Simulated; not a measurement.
# SrBiP6, LDA: a self-consistent calculation at fixed positions

Program: an electronic-structure code (development build), plane waves with its own PAW datasets. The cell is a crystal's, with a point defect. It was generated, and needn't be a real material.

## Input

Lengths are in Å, energies in eV and positions fractional. Keys for the starting density, mixing and convergence are left out.

```yaml
crystal:
  lattice:
    - [3.178998, 5.499072, 0.064945]
    - [-3.300976, 5.569496, 0.033152]
    - [0.030642, 0.054586, 6.155511]
  atoms:
    - { symbol: Sr, position: [0.999428, 0.005518, 0.013823] }
    - { symbol: Bi, position: [0.340382, 0.350928, 0.447936] }
    - { symbol: P, position: [0.650735, 0.401906, 0.270359] }
    - { symbol: P, position: [0.011469, 0.625146, 0.269999] }
    - { symbol: P, position: [0.391143, 0.982498, 0.265539] }
    - { symbol: P, position: [0.985759, 0.397359, 0.718842] }
    - { symbol: P, position: [0.386105, 0.620708, 0.733502] }
    - { symbol: P, position: [0.652524, 0.9594, 0.750093] }
kpoints:
  mp_grid: { grid: [3, 3, 3], shift: [0.0, 0.0, 0.0] }
magnetization:
  spin_polarized: false
scf:
  occupations: { method: fermi_dirac, width: 0.0777 }
  lower_state_search: "off"
hamiltonian:
  pseudopotentials: { kind: paw }
  xc: lda
basis:
  ecutwfc: 420
```

## Result

- Free energy: -19875.6825 eV per cell, -2484.4603 eV per atom (its zero depends on the PAW datasets)
- Energy extrapolated to zero smearing: -19875.6153 eV per cell
- Valence electrons: 55
- k-points at the start of the run: 14
- Spin: not polarised

Electrons near each atom are the smooth valence density's integral over a sphere (radii in Å: Sr 1.40, Bi 1.40, P 1.39). The spheres may overlap, only waves up to 11 Å⁻¹ are summed, and the values aren't ionic charges.

| Atom | Electrons |
|---|---|
| Sr 1 | 8.14 |
| Bi 2 | 13.28 |
| P 3 | 4.19 |
| P 4 | 4.34 |
| P 5 | 4.07 |
| P 6 | 3.93 |
| P 7 | 3.97 |
| P 8 | 3.87 |

Long-wave Fourier components of the smooth valence density, as its integral over the cell times exp(-iG·r), in electrons:

| h k l | d, Å | Re | Im |
|---|---|---|---|
| 0 0 1 | 6.154 | -6.47 | -4.79 |
| 0 1 0 | 5.645 | -3.58 | -7.82 |
| 1 0 0 | 5.538 | -1.45 | -8.75 |
| 1 1 0 | 5.533 | -0.13 | 9.68 |
| 0 1 1 | 4.161 | 9.97 | 9.08 |
| 0 1 -1 | 4.160 | 16.0 | 6.28 |
| 1 0 1 | 4.153 | 8.03 | 9.53 |
| 1 1 1 | 4.152 | 12.4 | -8.41 |
| 1 0 -1 | 4.081 | 14.3 | 6.97 |
| 1 1 -1 | 4.078 | 7.44 | -9.15 |
| 1 -1 0 | 3.239 | 8.18 | 1.18 |
| 1 2 0 | 3.236 | 7.12 | -2.53 |
| 2 1 0 | 3.175 | 8.64 | -0.87 |
| 0 0 2 | 3.077 | 0.79 | 4.33 |

This state isn't known to be the ground state.
